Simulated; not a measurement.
# PtTl2Cl6Br, a composed functional: a self-consistent calculation at fixed positions

Program: an electronic-structure code (development build), plane waves with its own PAW datasets. The cell is a crystal's, with a point defect. It was generated, and needn't be a real material.

## Input

Lengths are in Å, energies in eV and positions fractional. Keys for the starting density, mixing and convergence are left out.

```yaml
crystal:
  lattice:
    - [-0.136372, 5.048634, 5.345805]
    - [5.124169, -0.039166, 5.248599]
    - [5.165597, 4.992857, -0.080594]
  atoms:
    - { symbol: Pt, position: [0.000764, 0.998406, 0.991877] }
    - { symbol: Tl, position: [0.265049, 0.235215, 0.263156] }
    - { symbol: Tl, position: [0.76087, 0.765341, 0.721511] }
    - { symbol: Cl, position: [0.752855, 0.27455, 0.213779] }
    - { symbol: Cl, position: [0.22825, 0.753458, 0.215199] }
    - { symbol: Cl, position: [0.231066, 0.789646, 0.708213] }
    - { symbol: Cl, position: [0.748815, 0.265267, 0.767337] }
    - { symbol: Cl, position: [0.24497, 0.207398, 0.76203] }
    - { symbol: Cl, position: [0.770196, 0.7522, 0.236564] }
    - { symbol: Br, position: [0.526149, 0.57375, 0.361266] }
kpoints:
  mp_grid: { grid: [3, 3, 3], shift: [0.0, 0.5, 0.0] }
magnetization:
  spin_polarized: false
scf:
  occupations: { method: fermi_dirac }
  lower_state_search: "off"
hamiltonian:
  pseudopotentials: { kind: paw }
  xc: { exchange: r2scan, correlation: pbe }
basis:
  ecutwfc: 500
```

## Result

- Free energy: -44746.8209 eV per cell, -4474.6821 eV per atom (its zero depends on the PAW datasets)
- Energy extrapolated to zero smearing: -44746.7440 eV per cell
- Valence electrons: 93
- k-points at the start of the run: 14
- Spin: not polarised

Electrons near each atom are the smooth valence density's integral over a sphere (radii in Å: Pt 1.40, Tl 1.40, Cl 1.28, Br 1.40). The spheres may overlap, only waves up to 11 Å⁻¹ are summed, and the values aren't ionic charges.

| Atom | Electrons |
|---|---|
| Pt 1 | 16.84 |
| Tl 2 | 11.06 |
| Tl 3 | 11.05 |
| Cl 4 | 6.19 |
| Cl 5 | 6.36 |
| Cl 6 | 6.17 |
| Cl 7 | 6.22 |
| Cl 8 | 6.21 |
| Cl 9 | 6.24 |
| Br 10 | 6.15 |

Long-wave Fourier components of the smooth valence density, as its integral over the cell times exp(-iG·r), in electrons:

| h k l | d, Å | Re | Im |
|---|---|---|---|
| 1 0 0 | 6.105 | 12.4 | 0.83 |
| 0 0 1 | 6.016 | 11.9 | -3.19 |
| 0 1 0 | 5.961 | 14.4 | 2.60 |
| 1 1 1 | 5.899 | 15.5 | -0.07 |
| 1 1 0 | 5.335 | 10.4 | -3.67 |
| 0 1 1 | 5.210 | 10.2 | 2.87 |
| 1 0 1 | 5.040 | 9.60 | 5.91 |
| 1 0 -1 | 3.792 | 22.4 | -3.77 |
| 2 1 1 | 3.669 | 24.3 | -1.18 |
| 1 2 1 | 3.666 | 23.9 | -1.34 |
| 0 1 -1 | 3.659 | 20.0 | -8.72 |
| 1 -1 0 | 3.656 | 23.8 | -5.26 |
| 1 1 2 | 3.589 | 22.4 | 1.66 |
| 2 1 0 | 3.231 | 7.89 | 2.42 |

This state isn't known to be the ground state.
